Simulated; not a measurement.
# Am2P2, r2SCAN +U: a self-consistent calculation at fixed positions

Program: an electronic-structure code (development build), plane waves with its own PAW datasets. The cell is a known structure type with other elements put in, at an estimated volume. It was generated, and needn't be a real material.

## Input

Lengths are in Å, energies in eV and positions fractional. Keys for the starting density, mixing and convergence are left out.

```yaml
crystal:
  lattice:
    - [5.85091228, 2.92545614, 2.92545614]
    - [2.92545614, 5.85091228, 2.92545614]
    - [2.92545614, 2.92545614, 5.85091228]
  atoms:
    - { symbol: Am, position: [0.0, 0.0, 0.0], spin: 6.0 }
    - { symbol: Am, position: [0.5, 0.5, 0.5], spin: 6.0 }
    - { symbol: P, position: [0.25, 0.25, 0.25] }
    - { symbol: P, position: [0.75, 0.75, 0.75] }
kpoints:
  mp_grid: { grid: [5, 5, 5], shift: [0.0, 0.0, 0.0] }
magnetization:
  spin_polarized: true
scf:
  occupations: { method: gaussian, width: 0.0394 }
hamiltonian:
  pseudopotentials: { kind: paw }
  xc: r2scan
  hubbard:
    projectors: all-electron-ortho-atomic
    sites: [{ species: Am, l: f, u_eff: 5.3 }]
basis:
  ecutwfc: 500
```

## Result

- Free energy: -32764.2251 eV per cell, -8191.0563 eV per atom (its zero depends on the PAW datasets)
- Energy extrapolated to zero smearing: -32764.2250 eV per cell
- Valence electrons: 44
- k-points at the start of the run: 63 (the crystal's symmetry wasn't imposed)
- Spin: collinear
- Total spin moment of the cell: about 12.0 μB

Electrons near each atom are the smooth valence density's integral over a sphere (radii in Å: Am 1.40, P 1.39). The spheres may overlap, only waves up to 11 Å⁻¹ are summed, and the values aren't ionic charges. The spin moments are the program's own, from other spheres that don't overlap.

| Atom | Electrons | Spin moment, μB |
|---|---|---|
| Am 1 | 14.21 | 5.85 |
| Am 2 | 14.21 | 5.85 |
| P 3 | 4.65 | -0.17 |
| P 4 | 4.65 | -0.17 |

Long-wave Fourier components of the smooth valence density, as the integral over the cell of the density times exp(-iG·r), in electrons:

| h k l | d, Å | Re | Im |
|---|---|---|---|
| 1 0 1 | 3.378 | 14.6 | 0.00 |
| 0 1 1 | 3.378 | 14.6 | 0.00 |
| 1 1 0 | 3.378 | 14.6 | 0.00 |
| 2 2 2 | 3.378 | 14.6 | 0.00 |
| 1 1 2 | 2.925 | 20.1 | 0.00 |
| 1 2 1 | 2.925 | 20.1 | 0.00 |
| 2 1 1 | 2.925 | 20.1 | 0.00 |
| 0 1 -1 | 2.069 | 10.6 | 0.00 |
| 1 0 -1 | 2.069 | 10.7 | 0.00 |
| 1 -1 0 | 2.069 | 10.6 | 0.00 |
| 2 3 3 | 2.069 | 10.6 | 0.00 |
| 3 2 3 | 2.069 | 10.6 | 0.00 |
| 3 3 2 | 2.069 | 10.6 | 0.00 |
| 0 1 2 | 1.978 | 0.03 | 0.00 |

This state isn't known to be the ground state. An open f shell has many self-consistent states, and a run often ends in a higher one.
